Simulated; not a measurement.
# Sm2S4Rb2, PBE +U: a self-consistent calculation at fixed positions

Program: an electronic-structure code (development build), plane waves with its own PAW datasets. The cell is strained, with displaced atoms. It was generated, and needn't be a real material.

## Input

Lengths are in Å, energies in eV and positions fractional. Keys for the starting density, mixing and convergence are left out.

```yaml
crystal:
  lattice:
    - [6.654166, 3.80343, -0.000813]
    - [-2.022985, 3.465558, 0.004702]
    - [-0.102612, -2.35962, 7.705957]
  atoms:
    - { symbol: Sm, position: [0.278572, 0.743404, 0.508885], spin: 5.0 }
    - { symbol: Sm, position: [0.736773, 0.293025, 0.502513], spin: -5.0 }
    - { symbol: S, position: [0.13322, 0.296566, 0.721147], spin: 0.0 }
    - { symbol: S, position: [0.640037, 0.862145, 0.712446], spin: 0.0 }
    - { symbol: S, position: [0.398114, 0.161214, 0.338472], spin: 0.0 }
    - { symbol: S, position: [0.891885, 0.665071, 0.296798], spin: 0.0 }
    - { symbol: Rb, position: [0.974669, 0.914537, 0.970356], spin: 0.0 }
    - { symbol: Rb, position: [0.499256, 0.491357, 0.9916], spin: 0.0 }
kpoints:
  mp_grid: { grid: [3, 5, 3], shift: [0.5, 0.5, 0.0] }
magnetization:
  spin_polarized: true
scf:
  occupations: { method: fermi_dirac, width: 0.1465 }
hamiltonian:
  pseudopotentials: { kind: paw }
  xc: pbe
  hubbard:
    projectors: all-electron-ortho-atomic
    sites: [{ species: Sm, l: f, u_eff: 5.6 }]
basis:
  ecutwfc: 420
```

## Result

- Free energy: -26642.9542 eV per cell, -3330.3693 eV per atom (its zero depends on the PAW datasets)
- Energy extrapolated to zero smearing: -26642.9196 eV per cell
- Valence electrons: 74
- k-points at the start of the run: 23
- Spin: collinear
- Total spin moment of the cell: about 0.0 μB

Electrons near each atom are the smooth valence density's integral over a sphere (radii in Å: Sm 1.40, S 1.32, Rb 1.40). The spheres may overlap, only waves up to 11 Å⁻¹ are summed, and the values aren't ionic charges. The spin moments are the program's own, from other spheres that don't overlap.

| Atom | Electrons | Spin moment, μB |
|---|---|---|
| Sm 1 | 13.55 | 5.05 |
| Sm 2 | 13.54 | -5.05 |
| S 3 | 5.30 | -0.04 |
| S 4 | 5.40 | 0.02 |
| S 5 | 5.46 | -0.02 |
| S 6 | 5.27 | 0.04 |
| Rb 7 | 7.50 | 0.00 |
| Rb 8 | 7.47 | 0.00 |

Long-wave Fourier components of the smooth valence density, as its integral over the cell times exp(-iG·r), in electrons:

| h k l | d, Å | Re | Im |
|---|---|---|---|
| 0 0 1 | 7.708 | -19.6 | 3.69 |
| 1 0 0 | 7.561 | -3.61 | 1.69 |
| 1 0 -1 | 5.902 | 3.59 | 0.70 |
| 1 0 1 | 5.004 | 4.85 | 1.79 |
| 0 1 0 | 3.885 | -2.56 | 2.17 |
| 0 1 -1 | 3.881 | 1.27 | 0.85 |
| 0 0 2 | 3.854 | 19.5 | 3.48 |
| 2 0 0 | 3.780 | -8.71 | 3.48 |
| 1 0 -2 | 3.687 | -4.26 | -0.69 |
| 2 0 -1 | 3.638 | 16.1 | 0.54 |
| 1 -1 0 | 3.528 | -5.85 | -3.87 |
| 1 1 -1 | 3.500 | -9.60 | 4.81 |
| 1 -1 1 | 3.408 | 15.4 | 2.64 |
| 1 1 0 | 3.388 | 15.1 | 1.25 |

This state isn't known to be the ground state. An open f shell has many self-consistent states, and a run often ends in a higher one.
